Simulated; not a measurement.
# Na4HgP2, PBE: a self-consistent calculation at fixed positions

Program: an electronic-structure code (development build), plane waves with its own PAW datasets. The cell is strained, with displaced atoms. It was generated, and needn't be a real material.

## Input

Lengths are in Å, energies in eV and positions fractional. Keys for the starting density, mixing and convergence are left out.

```yaml
crystal:
  lattice:
    - [4.804448, -0.116166, -0.028545]
    - [-2.502827, 4.2739, 0.169046]
    - [0.01872, -2.507838, 8.027163]
  atoms:
    - { symbol: Na, position: [0.230914, 0.448903, 0.648097] }
    - { symbol: Na, position: [0.803194, 0.613254, 0.36714] }
    - { symbol: Hg, position: [0.975337, 0.006639, 0.989533] }
    - { symbol: P, position: [0.066117, 0.217593, 0.248444] }
    - { symbol: P, position: [0.870841, 0.807231, 0.700821] }
    - { symbol: Na, position: [0.392041, 0.759287, 0.191875] }
    - { symbol: Na, position: [0.616088, 0.239593, 0.795034] }
kpoints:
  mp_grid: { grid: [5, 5, 3], shift: [0.0, 0.0, 0.0] }
magnetization:
  spin_polarized: false
scf:
  occupations: { method: fermi_dirac }
  lower_state_search: "off"
hamiltonian:
  pseudopotentials: { kind: paw }
  xc: pbe
basis:
  ecutwfc: 420
```

## Result

- Free energy: -21271.7589 eV per cell, -3038.8227 eV per atom (its zero depends on the PAW datasets)
- Energy extrapolated to zero smearing: -21271.7582 eV per cell
- Valence electrons: 66
- k-points at the start of the run: 38
- Spin: not polarised

Electrons near each atom are the smooth valence density's integral over a sphere (radii in Å: Na 1.40, Hg 1.40, P 1.39). The spheres may overlap, only waves up to 11 Å⁻¹ are summed, and the values aren't ionic charges.

| Atom | Electrons |
|---|---|
| Na 1 | 8.37 |
| Na 2 | 8.33 |
| Hg 3 | 18.99 |
| P 4 | 4.91 |
| P 5 | 4.61 |
| Na 6 | 8.44 |
| Na 7 | 8.34 |

Long-wave Fourier components of the smooth valence density, as its integral over the cell times exp(-iG·r), in electrons:

| h k l | d, Å | Re | Im |
|---|---|---|---|
| 0 0 1 | 8.114 | 11.8 | 1.75 |
| 1 -1 0 | 4.225 | 13.9 | 5.06 |
| 0 1 -1 | 4.092 | 9.47 | -2.83 |
| 0 1 0 | 4.066 | 5.21 | 1.71 |
| 0 0 2 | 4.057 | -5.27 | -0.64 |
| 1 0 0 | 4.048 | 11.9 | 3.30 |
| 1 -1 1 | 3.962 | 10.5 | 4.70 |
| 1 0 -1 | 3.841 | 9.62 | 1.83 |
| 1 -1 -1 | 3.565 | 5.32 | 3.37 |
| 1 0 1 | 3.437 | 6.80 | 0.33 |
| 0 1 -2 | 3.346 | 11.1 | -1.56 |
| 0 1 1 | 3.304 | 34.8 | -2.54 |
| 1 -1 2 | 3.135 | 34.5 | 2.69 |
| 1 0 -2 | 3.088 | 34.7 | -0.85 |

This state isn't known to be the ground state.
